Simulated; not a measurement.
# LiNaS2, PBE0: a self-consistent calculation at fixed positions

Program: an electronic-structure code (development build), plane waves with its own PAW datasets. The cell is a known structure type with other elements put in, at an estimated volume. It was generated, and needn't be a real material.

## Input

Lengths are in Å, energies in eV and positions fractional. Keys for the starting density, mixing and convergence are left out.

```yaml
crystal:
  lattice:
    - [1.739959, 3.013695, 0.0]
    - [-1.739959, 3.013695, 0.0]
    - [-1.739959, 1.004562, 6.881589]
  atoms:
    - { symbol: Li, position: [0.0, 0.0, 0.0] }
    - { symbol: Na, position: [0.5, 0.0, 0.5] }
    - { symbol: S, position: [0.274, 0.452, 0.822] }
    - { symbol: S, position: [0.726, 0.548, 0.178] }
kpoints:
  mp_grid: { grid: [4, 4, 2], shift: [0, 0, 0] }
magnetization:
  spin_polarized: false
scf:
  occupations: { method: fermi_dirac, width: 0.0747 }
hamiltonian:
  pseudopotentials: { kind: paw }
  xc: pbe0
basis:
  ecutwfc: 420
```

## Result

The hybrid ran on the mesh above. Its free energy and density were then corrected to a 6×6×3 mesh, by adding the change that a PBE run showed between the two meshes.

- Free energy: -3497.7735 eV per cell, -874.4434 eV per atom (its zero depends on the PAW datasets)
- Valence electrons: 24
- k-points at the start of the run: 14
- Spin: not polarised

Electrons near each atom are the smooth valence density's integral over a sphere (radii in Å: Li 1.40, Na 1.40, S 1.32). The spheres may overlap, only waves up to 11 Å⁻¹ are summed, and the values aren't ionic charges.

| Atom | Electrons |
|---|---|
| Li 1 | 3.45 |
| Na 2 | 8.24 |
| S 3 | 5.09 |
| S 4 | 5.09 |

Long-wave Fourier components of the smooth valence density, as its integral over the cell times exp(-iG·r), in electrons:

| h k l | d, Å | Re | Im |
|---|---|---|---|
| 0 0 1 | 6.882 | -1.07 | 0.00 |
| 0 0 2 | 3.441 | 4.97 | 0.00 |
| 0 1 1 | 2.982 | -5.53 | 0.00 |
| 1 0 0 | 2.982 | -5.54 | 0.00 |
| 1 1 0 | 2.982 | -5.54 | 0.00 |
| 0 1 0 | 2.893 | 3.77 | 0.00 |
| 1 0 -1 | 2.893 | 3.79 | 0.00 |
| 1 1 1 | 2.893 | 3.79 | 0.00 |
| 0 1 2 | 2.603 | 11.1 | 0.00 |
| 1 0 1 | 2.603 | 11.2 | 0.00 |
| 1 1 -1 | 2.603 | 11.2 | 0.00 |
| 0 1 -1 | 2.434 | -6.56 | 0.00 |
| 1 0 -2 | 2.434 | -6.54 | 0.00 |
| 1 1 2 | 2.434 | -6.54 | 0.00 |

This state isn't known to be the ground state.
